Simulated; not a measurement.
# Np2Sb2, r2SCAN +U: a self-consistent calculation at fixed positions

Program: an electronic-structure code (development build), plane waves with its own PAW datasets. The cell matches entry 1538581 of the Crystallography Open Database, at 1.044 times its volume per atom.

## Input

Lengths are in Å, energies in eV and positions fractional. Keys for the starting density, mixing and convergence are left out.

```yaml
crystal:
  lattice:
    - [3.17259203, 3.17259203, 6.34518406]
    - [6.34518406, 3.17259203, 3.17259203]
    - [3.17259203, 6.34518406, 3.17259203]
  atoms:
    - { symbol: Np, position: [0.0, 0.0, 0.0], spin: 3.0 }
    - { symbol: Np, position: [0.5, 0.5, 0.5], spin: -3.0 }
    - { symbol: Sb, position: [0.25, 0.25, 0.25] }
    - { symbol: Sb, position: [0.75, 0.75, 0.75] }
kpoints:
  mp_grid: { grid: [5, 5, 5], shift: [0.0, 0.0, 0.0] }
magnetization:
  spin_polarized: true
scf:
  occupations: { method: fermi_dirac, width: 0.0491 }
hamiltonian:
  pseudopotentials: { kind: paw }
  xc: r2scan
  hubbard:
    projectors: all-electron-ortho-atomic
    sites: [{ species: Np, l: f, u_eff: 6.29 }]
basis:
  ecutwfc: 500
```

## Result

- Free energy: -42145.5681 eV per cell, -10536.3920 eV per atom (its zero depends on the PAW datasets)
- Energy extrapolated to zero smearing: -42145.5659 eV per cell
- Valence electrons: 60
- k-points at the start of the run: 63 (the crystal's symmetry wasn't imposed)
- Spin: collinear
- Total spin moment of the cell: about 0.0 μB

Electrons near each atom are the smooth valence density's integral over a sphere (radii in Å: Np 1.40, Sb 1.40). The spheres may overlap, only waves up to 11 Å⁻¹ are summed, and the values aren't ionic charges. The spin moments are the program's own, from other spheres that don't overlap.

| Atom | Electrons | Spin moment, μB |
|---|---|---|
| Np 1 | 12.00 | 3.92 |
| Np 2 | 12.00 | -3.92 |
| Sb 3 | 13.36 | 0.00 |
| Sb 4 | 13.36 | 0.00 |

Long-wave Fourier components of the smooth valence density, as the integral over the cell of the density times exp(-iG·r), in electrons:

| h k l | d, Å | Re | Im |
|---|---|---|---|
| 1 1 0 | 3.663 | -4.20 | 0.00 |
| 2 2 2 | 3.663 | -4.22 | 0.00 |
| 0 1 1 | 3.663 | -4.20 | 0.00 |
| 1 0 1 | 3.663 | -4.21 | 0.00 |
| 1 2 1 | 3.173 | 32.8 | 0.00 |
| 1 1 2 | 3.173 | 32.8 | 0.00 |
| 2 1 1 | 3.173 | 32.8 | 0.00 |
| 3 3 2 | 2.243 | 21.3 | 0.00 |
| 0 1 -1 | 2.243 | 21.2 | 0.00 |
| 2 3 3 | 2.243 | 21.3 | 0.00 |
| 3 2 3 | 2.243 | 21.3 | 0.00 |
| 1 0 -1 | 2.243 | 21.2 | 0.00 |
| 1 -1 0 | 2.243 | 21.2 | 0.00 |
| 3 4 3 | 1.913 | -5.49 | 0.00 |

This state isn't known to be the ground state. An open f shell has many self-consistent states, and a run often ends in a higher one.
